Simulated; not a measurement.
# Mo4N2, a composed functional: a self-consistent calculation at fixed positions

Program: an electronic-structure code (development build), plane waves with its own PAW datasets. The cell is a slab in vacuum. It was generated, and needn't be a real material.

## Input

Lengths are in Å, energies in eV and positions fractional. Keys for the starting density, mixing and convergence are left out.

```yaml
crystal:
  lattice:
    - [4.99798, 0.0, 0.0]
    - [1.883482, -3.749343, 0.0]
    - [0.0, 0.0, 19.768019]
  atoms:
    - { symbol: Mo, position: [0.656066, 0.158782, 0.47390469] }
    - { symbol: Mo, position: [0.038118, 0.472242, 0.42998745] }
    - { symbol: Mo, position: [0.260522, 0.815502, 0.51597247] }
    - { symbol: Mo, position: [0.881869, 0.526854, 0.56769715] }
    - { symbol: "N", position: [0.063896, 0.9516, 0.43087408] }
    - { symbol: "N", position: [0.877521, 0.024557, 0.57001255] }
kpoints:
  mp_grid: { grid: [4, 5, 1], shift: [0.5, 0.5, 0.0] }
magnetization:
  spin_polarized: false
scf:
  occupations: { method: fermi_dirac, width: 0.0104 }
  lower_state_search: "off"
hamiltonian:
  pseudopotentials: { kind: paw }
  xc: { exchange: rpbe, correlation: none }
efield:
  axis: 3
  dipole_correction: true
  amplitude: -0.057
basis:
  ecutwfc: 420
```

## Result

- Free energy: -20368.4306 eV per cell, -3394.7384 eV per atom (its zero depends on the PAW datasets)
- Energy extrapolated to zero smearing: -20368.4300 eV per cell
- Valence electrons: 66
- k-points at the start of the run: 10
- Spin: not polarised

Electrons near each atom are the smooth valence density's integral over a sphere (radii in Å: Mo 1.40, N 1.02). The spheres may overlap, only waves up to 11 Å⁻¹ are summed, and the values aren't ionic charges.

| Atom | Electrons |
|---|---|
| Mo 1 | 12.82 |
| Mo 2 | 12.71 |
| Mo 3 | 13.06 |
| Mo 4 | 12.63 |
| N 5 | 5.12 |
| N 6 | 4.97 |

Long-wave Fourier components of the smooth valence density, as its integral over the cell times exp(-iG·r), in electrons:

| h k l | d, Å | Re | Im |
|---|---|---|---|
| 0 0 1 | 19.768 | -61.3 | -1.02 |
| 0 0 2 | 9.884 | 48.5 | 1.82 |
| 0 0 3 | 6.589 | -31.4 | -2.26 |
| 0 0 4 | 4.942 | 14.0 | 2.34 |
| 1 0 0 | 4.466 | 18.0 | 4.07 |
| 1 0 1 | 4.356 | -19.1 | -4.03 |
| 1 0 -1 | 4.356 | -12.3 | -2.88 |
| 1 0 2 | 4.070 | 15.0 | 2.66 |
| 1 0 -2 | 4.070 | 3.76 | 0.92 |
| 0 0 5 | 3.954 | 0.07 | -2.12 |
| 1 1 0 | 3.845 | 2.01 | 1.79 |
| 1 1 1 | 3.774 | 0.20 | -1.20 |
| 1 1 -1 | 3.774 | -5.69 | -2.53 |
| 0 1 0 | 3.749 | -1.88 | 1.22 |

This state isn't known to be the ground state.
